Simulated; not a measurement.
# ThCl6Cs2, r2SCAN: a self-consistent calculation at fixed positions

Program: an electronic-structure code (development build), plane waves with its own PAW datasets. The cell is strained, with displaced atoms. It was generated, and needn't be a real material.

## Input

Lengths are in Å, energies in eV and positions fractional. Keys for the starting density, mixing and convergence are left out.

```yaml
crystal:
  lattice:
    - [7.561233, 0.006339, -0.06472]
    - [-3.775127, 6.521251, 0.096929]
    - [-0.051324, 0.059125, 6.028585]
  atoms:
    - { symbol: Th, position: [0.01889, 0.993116, 0.030316] }
    - { symbol: Cl, position: [0.211092, 0.827934, 0.231141] }
    - { symbol: Cl, position: [0.18898, 0.368384, 0.253173] }
    - { symbol: Cl, position: [0.60048, 0.780339, 0.210513] }
    - { symbol: Cl, position: [0.815479, 0.181238, 0.766036] }
    - { symbol: Cl, position: [0.320834, 0.134494, 0.753805] }
    - { symbol: Cl, position: [0.781449, 0.620657, 0.7512] }
    - { symbol: Cs, position: [0.320483, 0.689887, 0.750521] }
    - { symbol: Cs, position: [0.673248, 0.355325, 0.25566] }
kpoints:
  mp_grid: { grid: [3, 3, 3], shift: [0.5, 0.0, 0.0] }
magnetization:
  spin_polarized: false
scf:
  occupations: { method: fermi_dirac }
  lower_state_search: "off"
hamiltonian:
  pseudopotentials: { kind: paw }
  xc: r2scan
basis:
  ecutwfc: 500
```

## Result

- Free energy: -31138.5779 eV per cell, -3459.8420 eV per atom (its zero depends on the PAW datasets)
- Energy extrapolated to zero smearing: -31138.5779 eV per cell
- Valence electrons: 72
- k-points at the start of the run: 14
- Spin: not polarised

Electrons near each atom are the smooth valence density's integral over a sphere (radii in Å: Th 1.40, Cl 1.28, Cs 1.40). The spheres may overlap, only waves up to 11 Å⁻¹ are summed, and the values aren't ionic charges.

| Atom | Electrons |
|---|---|
| Th 1 | 8.37 |
| Cl 2 | 6.28 |
| Cl 3 | 6.21 |
| Cl 4 | 6.22 |
| Cl 5 | 6.20 |
| Cl 6 | 6.27 |
| Cl 7 | 6.20 |
| Cs 8 | 6.69 |
| Cs 9 | 6.68 |

Long-wave Fourier components of the smooth valence density, as its integral over the cell times exp(-iG·r), in electrons:

| h k l | d, Å | Re | Im |
|---|---|---|---|
| 1 0 0 | 6.547 | 2.53 | -2.91 |
| 1 -1 0 | 6.536 | 3.53 | -1.80 |
| 0 1 0 | 6.524 | 4.16 | 2.33 |
| 0 0 1 | 6.027 | 11.0 | -1.26 |
| 1 -1 -1 | 4.486 | 3.90 | 1.91 |
| 0 1 1 | 4.471 | 9.21 | 3.78 |
| 1 0 -1 | 4.445 | 8.55 | -1.08 |
| 1 0 1 | 4.423 | 2.82 | 0.45 |
| 0 1 -1 | 4.384 | 5.62 | -0.24 |
| 1 -1 1 | 4.377 | 8.47 | -1.88 |
| 2 -1 0 | 3.780 | 5.62 | 0.45 |
| 1 1 0 | 3.773 | 7.14 | -8.05 |
| 1 -2 0 | 3.767 | 4.69 | -1.15 |
| 2 0 0 | 3.273 | -14.0 | -2.32 |

This state isn't known to be the ground state.
